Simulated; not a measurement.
# SbMn2Tb3H6, a composed functional: a self-consistent calculation at fixed positions

Program: an electronic-structure code (development build), plane waves with its own PAW datasets. The cell is a known structure type with other elements put in, at an estimated volume. It was generated, and needn't be a real material.

## Input

Lengths are in Å, energies in eV and positions fractional. Keys for the starting density, mixing and convergence are left out.

```yaml
crystal:
  lattice:
    - [2.775239, 4.794393, 0.0]
    - [2.775239, -4.794393, 0.0]
    - [1.878418, 0.0, -5.459848]
  atoms:
    - { symbol: Sb, position: [0.0, 0.0, 0.0] }
    - { symbol: Mn, position: [0.6664, 0.3336, 0.0] }
    - { symbol: Mn, position: [0.3336, 0.6664, 0.0] }
    - { symbol: Tb, position: [0.5, 0.5, 0.5] }
    - { symbol: Tb, position: [0.8328, 0.1672, 0.5] }
    - { symbol: Tb, position: [0.1672, 0.8328, 0.5] }
    - { symbol: H, position: [0.6316, 0.943, 0.2094] }
    - { symbol: H, position: [0.057, 0.3684, 0.7906] }
    - { symbol: H, position: [0.3684, 0.057, 0.7906] }
    - { symbol: H, position: [0.943, 0.6316, 0.2094] }
    - { symbol: H, position: [0.7579, 0.7579, 0.8039] }
    - { symbol: H, position: [0.2421, 0.2421, 0.1961] }
kpoints:
  mp_grid: { grid: [4, 4, 4], shift: [0.5, 0.5, 0.0] }
magnetization:
  spin_polarized: false
scf:
  occupations: { method: fermi_dirac }
  lower_state_search: standard
hamiltonian:
  pseudopotentials: { kind: paw }
  xc: { exchange: r2scan, correlation: pbe }
basis:
  ecutwfc: 500
```

## Result

- Free energy: -44245.9878 eV per cell, -3687.1656 eV per atom (its zero depends on the PAW datasets)
- Energy extrapolated to zero smearing: -44245.7481 eV per cell
- Valence electrons: 108
- k-points at the start of the run: 32 (the crystal's symmetry wasn't imposed)
- Spin: not polarised

Electrons near each atom are the smooth valence density's integral over a sphere (radii in Å: Sb 1.40, Mn 1.40, Tb 1.40, H 0.66). The spheres may overlap, only waves up to 11 Å⁻¹ are summed, and the values aren't ionic charges.

| Atom | Electrons |
|---|---|
| Sb 1 | 13.24 |
| Mn 2 | 14.12 |
| Mn 3 | 14.12 |
| Tb 4 | 17.00 |
| Tb 5 | 17.00 |
| Tb 6 | 17.00 |
| H 7 | 0.64 |
| H 8 | 0.64 |
| H 9 | 0.64 |
| H 10 | 0.64 |
| H 11 | 0.64 |
| H 12 | 0.64 |

Long-wave Fourier components of the smooth valence density, as its integral over the cell times exp(-iG·r), in electrons:

| h k l | d, Å | Re | Im |
|---|---|---|---|
| 0 0 1 | 5.460 | -7.46 | 0.00 |
| 1 -1 0 | 4.794 | -0.74 | 0.00 |
| 0 1 0 | 4.604 | -0.71 | 0.00 |
| 1 0 0 | 4.604 | -0.71 | 0.00 |
| 0 1 1 | 4.152 | -0.88 | 0.00 |
| 1 0 1 | 4.152 | -0.89 | 0.00 |
| 1 -1 1 | 3.603 | -0.97 | 0.00 |
| 1 -1 -1 | 3.603 | -0.98 | 0.00 |
| 0 1 -1 | 3.109 | -1.56 | 0.00 |
| 1 0 -1 | 3.109 | -1.54 | 0.00 |
| 1 1 1 | 2.739 | -4.19 | 0.00 |
| 0 0 2 | 2.730 | 56.5 | 0.00 |
| 1 -2 0 | 2.730 | -4.73 | 0.00 |
| 2 -1 0 | 2.730 | -4.73 | 0.00 |

This state isn't known to be the ground state.
